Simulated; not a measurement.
# NdBi, LDA +U with spin-orbit coupling: a self-consistent calculation at fixed positions

Program: an electronic-structure code (development build), plane waves with its own PAW datasets. The cell is a known structure type with other elements put in, at an estimated volume. It was generated, and needn't be a real material.

## Input

Lengths are in Å, energies in eV and positions fractional. Keys for the starting density, mixing and convergence are left out.

```yaml
crystal:
  lattice:
    - [0.0, 3.27076824, 3.27076824]
    - [3.27076824, 0.0, 3.27076824]
    - [3.27076824, 3.27076824, 0.0]
  atoms:
    - { symbol: Nd, position: [0.0, 0.0, 0.0], spin: 3, spin_axis: [-0.15532, 0.5766, 0.80213] }
    - { symbol: Bi, position: [0.5, 0.5, 0.5] }
kpoints:
  mp_grid: { grid: [5, 5, 5], shift: [0.0, 0.0, 0.0] }
magnetization:
  noncollinear: true
  spin_orbit: true
scf:
  occupations: { method: fermi_dirac }
hamiltonian:
  pseudopotentials: { kind: paw_fr }
  xc: lda
  hubbard:
    projectors: all-electron-ortho-atomic
    sites: [{ species: Nd, l: f, u_eff: 4.11 }]
basis:
  ecutwfc: 420
```

## Result

- Free energy: -19277.5206 eV per cell, -9638.7603 eV per atom (its zero depends on the PAW datasets)
- Energy extrapolated to zero smearing: -19277.4910 eV per cell
- Valence electrons: 29
- k-points at the start of the run: 63
- Spin: spinor wavefunctions
- Total spin moment of the cell: about (-1.8, 1.8, 1.8) μB

Electrons near each atom are the smooth valence density's integral over a sphere (radii in Å: Nd 1.40, Bi 1.40). The spheres may overlap, only waves up to 11 Å⁻¹ are summed, and the values aren't ionic charges. The spin moments are the program's own, under a smooth weight round each atom that overlaps its neighbours', so an atom can show some of a neighbour's spin and they needn't add up to the total.

| Atom | Electrons | Spin moment (x, y, z), μB |
|---|---|---|
| Nd 1 | 11.44 | -1.68, 1.70, 1.63 |
| Bi 2 | 13.09 | 0.01, -0.01, -0.01 |

Eigenvalues of the Hubbard occupation matrices (spin and orbital together):

- Nd 1 4f: 0.00 0.00 0.00 0.00 0.00 0.01 0.01 0.01 0.01 0.01 0.22 0.99 0.99 0.99

Long-wave Fourier components of the smooth valence density, as its integral over the cell times exp(-iG·r), in electrons:

| h k l | d, Å | Re | Im |
|---|---|---|---|
| 0 0 1 | 3.777 | -1.58 | 0.00 |
| 0 1 0 | 3.777 | -1.58 | 0.00 |
| 1 0 0 | 3.777 | -1.58 | 0.00 |
| 1 1 1 | 3.777 | -1.58 | 0.00 |
| 0 1 1 | 3.271 | 15.9 | 0.00 |
| 1 0 1 | 3.271 | 15.9 | 0.00 |
| 1 1 0 | 3.271 | 15.9 | 0.00 |
| 0 1 -1 | 2.313 | 9.97 | 0.00 |
| 1 0 -1 | 2.313 | 9.97 | 0.00 |
| 1 1 2 | 2.313 | 9.97 | 0.00 |
| 1 2 1 | 2.313 | 9.97 | 0.00 |
| 1 -1 0 | 2.313 | 9.97 | 0.00 |
| 2 1 1 | 2.313 | 9.97 | 0.00 |
| 0 1 2 | 1.972 | -1.04 | 0.00 |

This state isn't known to be the ground state. An open f shell has many self-consistent states, and a run often ends in a higher one.
